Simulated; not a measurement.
# Cl2Ba2H2, r2SCAN: a self-consistent calculation at fixed positions

Program: an electronic-structure code (development build), plane waves with its own PAW datasets. The cell matches entry 1534955 of the Crystallography Open Database, at 0.965 times its volume per atom.

## Input

Lengths are in Å, energies in eV and positions fractional. Keys for the starting density, mixing and convergence are left out.

```yaml
crystal:
  lattice:
    - [4.34153764, 0.0, 0.0]
    - [0.0, 4.34153764, 0.0]
    - [0.0, 0.0, 7.15158158]
  atoms:
    - { symbol: Cl, position: [0.25, 0.25, 0.6526] }
    - { symbol: Cl, position: [0.75, 0.75, 0.3474] }
    - { symbol: Ba, position: [0.25, 0.25, 0.2091] }
    - { symbol: Ba, position: [0.75, 0.75, 0.7909] }
    - { symbol: H, position: [0.75, 0.25, 0.0] }
    - { symbol: H, position: [0.25, 0.75, 0.0] }
kpoints:
  mp_grid: { grid: [4, 4, 3], shift: [0.5, 0.5, 0.0] }
magnetization:
  spin_polarized: false
scf:
  occupations: { method: fermi_dirac }
  lower_state_search: "off"
hamiltonian:
  pseudopotentials: { kind: paw }
  xc: r2scan
basis:
  ecutwfc: 500
```

## Result

- Free energy: -14138.9741 eV per cell, -2356.4957 eV per atom (its zero depends on the PAW datasets)
- Energy extrapolated to zero smearing: -14138.9741 eV per cell
- Valence electrons: 36
- k-points at the start of the run: 6
- Spin: not polarised

Electrons near each atom are the smooth valence density's integral over a sphere (radii in Å: Cl 1.28, Ba 1.40, H 0.66). The spheres may overlap, only waves up to 11 Å⁻¹ are summed, and the values aren't ionic charges.

| Atom | Electrons |
|---|---|
| Cl 1 | 6.26 |
| Cl 2 | 6.26 |
| Ba 3 | 7.34 |
| Ba 4 | 7.34 |
| H 5 | 0.66 |
| H 6 | 0.66 |

Long-wave Fourier components of the smooth valence density, as its integral over the cell times exp(-iG·r), in electrons:

| h k l | d, Å | Re | Im |
|---|---|---|---|
| 0 0 1 | 7.152 | -1.07 | 0.00 |
| 0 1 1 | 3.711 | -1.73 | 0.00 |
| 0 1 -1 | 3.711 | 1.73 | 0.00 |
| 1 0 1 | 3.711 | -1.73 | 0.00 |
| 1 0 -1 | 3.711 | 1.73 | 0.00 |
| 0 0 2 | 3.576 | -8.93 | 0.00 |
| 1 1 0 | 3.070 | -12.8 | 0.00 |
| 1 -1 0 | 3.070 | 12.8 | 0.00 |
| 1 1 1 | 2.821 | 3.82 | 0.00 |
| 1 1 -1 | 2.821 | 3.82 | 0.00 |
| 1 -1 1 | 2.821 | -3.82 | 0.00 |
| 1 -1 -1 | 2.821 | -3.82 | 0.00 |
| 0 1 2 | 2.760 | -8.69 | 0.00 |
| 0 1 -2 | 2.760 | 8.69 | 0.00 |

This state isn't known to be the ground state.
